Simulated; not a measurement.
# EuS2Rb, PBE: a self-consistent calculation at fixed positions

Program: an electronic-structure code (development build), plane waves with its own PAW datasets. The cell is strained, with displaced atoms. It was generated, and needn't be a real material.

## Input

Lengths are in Å, energies in eV and positions fractional. Keys for the starting density, mixing and convergence are left out.

```yaml
crystal:
  lattice:
    - [2.094897, 3.618758, -0.054231]
    - [-2.120286, 3.633417, -0.034821]
    - [-2.147716, 1.120945, 7.696606]
  atoms:
    - { symbol: Eu, position: [0.484497, 0.039181, 0.508221] }
    - { symbol: S, position: [0.261827, 0.54577, 0.682386] }
    - { symbol: S, position: [0.770015, 0.456056, 0.302374] }
    - { symbol: Rb, position: [0.998929, 0.015526, 0.996491] }
kpoints:
  mp_grid: { grid: [5, 5, 3], shift: [0.0, 0.0, 0.5] }
magnetization:
  spin_polarized: false
scf:
  occupations: { method: fermi_dirac }
  lower_state_search: "off"
hamiltonian:
  pseudopotentials: { kind: paw }
  xc: pbe
basis:
  ecutwfc: 420
```

## Result

- Free energy: -13838.2114 eV per cell, -3459.5529 eV per atom (its zero depends on the PAW datasets)
- Energy extrapolated to zero smearing: -13837.7981 eV per cell
- Valence electrons: 38
- k-points at the start of the run: 38
- Spin: not polarised

Electrons near each atom are the smooth valence density's integral over a sphere (radii in Å: Eu 1.40, S 1.32, Rb 1.40). The spheres may overlap, only waves up to 11 Å⁻¹ are summed, and the values aren't ionic charges.

| Atom | Electrons |
|---|---|
| Eu 1 | 14.70 |
| S 2 | 5.37 |
| S 3 | 5.29 |
| Rb 4 | 7.47 |

Long-wave Fourier components of the smooth valence density, as its integral over the cell times exp(-iG·r), in electrons:

| h k l | d, Å | Re | Im |
|---|---|---|---|
| 0 0 1 | 7.700 | -11.5 | 0.73 |
| 0 0 2 | 3.850 | 11.4 | -1.49 |
| 0 1 1 | 3.608 | -4.76 | 2.89 |
| 1 1 0 | 3.595 | -4.01 | 0.99 |
| 1 0 0 | 3.577 | -5.66 | -1.07 |
| 0 1 0 | 3.489 | 8.93 | -3.11 |
| 1 0 -1 | 3.486 | 9.37 | 2.48 |
| 1 1 1 | 3.435 | 8.80 | -2.09 |
| 1 1 -1 | 3.105 | 18.7 | -2.16 |
| 0 1 2 | 3.083 | 18.6 | -3.12 |
| 1 0 1 | 3.047 | 19.1 | 0.30 |
| 1 0 -2 | 2.884 | -1.88 | -2.67 |
| 0 1 -1 | 2.873 | -2.14 | 1.19 |
| 1 1 2 | 2.818 | -2.68 | 2.07 |

This state isn't known to be the ground state.
